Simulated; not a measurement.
# O4Bi4Cu4, PBE +U: a self-consistent calculation at fixed positions

Program: an electronic-structure code (development build), plane waves with its own PAW datasets. The cell is a known structure type with other elements put in, then strained and with its atoms displaced. It was generated, and needn't be a real material.

## Input

Lengths are in Å, energies in eV and positions fractional. Keys for the starting density, mixing and convergence are left out.

```yaml
crystal:
  lattice:
    - [-0.066991, 0.026872, 5.166652]
    - [4.804337, -4.608199, 2.4942]
    - [4.917389, 4.65426, -2.62142]
  atoms:
    - { symbol: O, position: [0.020079, 0.286363, 0.293653] }
    - { symbol: O, position: [0.285486, 0.694365, 0.298473] }
    - { symbol: O, position: [0.03003, 0.723175, 0.735695] }
    - { symbol: O, position: [0.689594, 0.331111, 0.718834] }
    - { symbol: Bi, position: [0.19197, 0.340728, 0.672599] }
    - { symbol: Bi, position: [0.506145, 0.316608, 0.312859] }
    - { symbol: Bi, position: [0.800912, 0.676599, 0.334732] }
    - { symbol: Bi, position: [0.49201, 0.667173, 0.655532] }
    - { symbol: Cu, position: [0.185262, 0.998243, 0.306401] }
    - { symbol: Cu, position: [0.154864, 0.690739, 0.994062] }
    - { symbol: Cu, position: [0.826996, 0.007265, 0.686022] }
    - { symbol: Cu, position: [0.835976, 0.305892, 0.008105] }
kpoints:
  mp_grid: { grid: [4, 3, 3], shift: [0.5, 0.5, 0.5] }
magnetization:
  spin_polarized: true
scf:
  occupations: { method: fermi_dirac }
hamiltonian:
  pseudopotentials: { kind: paw }
  xc: pbe
  hubbard:
    projectors: all-electron-ortho-atomic
    sites:
      - { species: Cu, l: d, u_eff: 3.36 }
      - { species: O, l: p, u_eff: 1.89 }
basis:
  ecutwfc: 420
```

## Result

- Free energy: -78342.5595 eV per cell, -6528.5466 eV per atom (its zero depends on the PAW datasets)
- Energy extrapolated to zero smearing: -78342.4848 eV per cell
- Valence electrons: 160
- k-points at the start of the run: 18
- Spin: collinear, with every site's spin moment under 0.01 μB

Electrons near each atom are the smooth valence density's integral over a sphere (radii in Å: O 0.95, Bi 1.40, Cu 1.40). The spheres may overlap, only waves up to 11 Å⁻¹ are summed, and the values aren't ionic charges.

| Atom | Electrons |
|---|---|
| O 1 | 5.62 |
| O 2 | 5.61 |
| O 3 | 5.69 |
| O 4 | 5.62 |
| Bi 5 | 12.66 |
| Bi 6 | 12.66 |
| Bi 7 | 12.67 |
| Bi 8 | 12.65 |
| Cu 9 | 18.55 |
| Cu 10 | 18.91 |
| Cu 11 | 18.43 |
| Cu 12 | 18.64 |

Long-wave Fourier components of the smooth valence density, as its integral over the cell times exp(-iG·r), in electrons:

| h k l | d, Å | Re | Im |
|---|---|---|---|
| 0 0 1 | 6.748 | -7.03 | -1.18 |
| 0 1 0 | 6.682 | -8.10 | -0.23 |
| 0 1 1 | 4.859 | -14.7 | -4.00 |
| 0 1 -1 | 4.644 | -10.8 | 0.50 |
| 1 0 -1 | 4.611 | 35.6 | -1.25 |
| 1 0 0 | 4.535 | 25.2 | -1.85 |
| 1 1 0 | 4.512 | 33.0 | 1.60 |
| 1 1 -1 | 4.493 | 41.6 | -1.20 |
| 0 0 2 | 3.374 | -27.2 | -0.43 |
| 1 -1 -1 | 3.346 | -5.20 | -3.22 |
| 1 0 -2 | 3.345 | -3.93 | 1.28 |
| 0 2 0 | 3.341 | -26.2 | -0.08 |
| 1 1 1 | 3.286 | -8.02 | 5.11 |
| 1 -1 0 | 3.280 | -8.16 | -1.11 |

This state isn't known to be the ground state.
